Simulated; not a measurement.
# TiSe2Ho, r2SCAN: a self-consistent calculation at fixed positions

Program: an electronic-structure code (development build), plane waves with its own PAW datasets. The cell is a known structure type with other elements put in, then strained and with its atoms displaced. It was generated, and needn't be a real material.

## Input

Lengths are in Å, energies in eV and positions fractional. Keys for the starting density, mixing and convergence are left out.

```yaml
crystal:
  lattice:
    - [1.911301, 3.321052, -0.012524]
    - [-1.966564, 3.352958, 0.018208]
    - [-0.054977, 0.005871, 6.825226]
  atoms:
    - { symbol: Ti, position: [0.047012, 0.961155, 0.983127] }
    - { symbol: Se, position: [0.357484, 0.275708, 0.249288] }
    - { symbol: Se, position: [0.633089, 0.726317, 0.748351] }
    - { symbol: Ho, position: [0.984421, 0.996418, 0.484283] }
kpoints:
  mp_grid: { grid: [5, 5, 3], shift: [0.0, 0.0, 0.5] }
magnetization:
  spin_polarized: false
scf:
  occupations: { method: fermi_dirac }
  lower_state_search: standard
hamiltonian:
  pseudopotentials: { kind: paw }
  xc: r2scan
basis:
  ecutwfc: 500
```

## Result

- Free energy: -24794.1983 eV per cell, -6198.5496 eV per atom (its zero depends on the PAW datasets)
- Energy extrapolated to zero smearing: -24793.9747 eV per cell
- Valence electrons: 65
- k-points at the start of the run: 38
- Spin: not polarised

Electrons near each atom are the smooth valence density's integral over a sphere (radii in Å: Ti 1.40, Se 1.40, Ho 1.40). The spheres may overlap, only waves up to 11 Å⁻¹ are summed, and the values aren't ionic charges.

| Atom | Electrons |
|---|---|
| Ti 1 | 10.62 |
| Se 2 | 15.28 |
| Se 3 | 15.27 |
| Ho 4 | 19.13 |

Long-wave Fourier components of the smooth valence density, as its integral over the cell times exp(-iG·r), in electrons:

| h k l | d, Å | Re | Im |
|---|---|---|---|
| 0 0 1 | 6.825 | -8.31 | -0.74 |
| 0 0 2 | 3.412 | -1.54 | 4.26 |
| 0 1 0 | 3.377 | 18.8 | 2.28 |
| 1 1 0 | 3.337 | 7.08 | 0.99 |
| 1 0 0 | 3.329 | 6.88 | -1.34 |
| 0 1 1 | 3.044 | -28.6 | 0.86 |
| 0 1 -1 | 3.009 | 15.2 | 1.75 |
| 1 0 -1 | 3.007 | 9.76 | -2.50 |
| 1 1 1 | 2.999 | 10.6 | -2.05 |
| 1 1 -1 | 2.996 | -22.9 | -1.72 |
| 1 0 1 | 2.977 | -22.7 | -4.64 |
| 0 1 2 | 2.418 | 19.6 | 5.21 |
| 1 0 -2 | 2.398 | 28.3 | -3.82 |
| 1 1 2 | 2.388 | 28.4 | 4.93 |

This state isn't known to be the ground state.
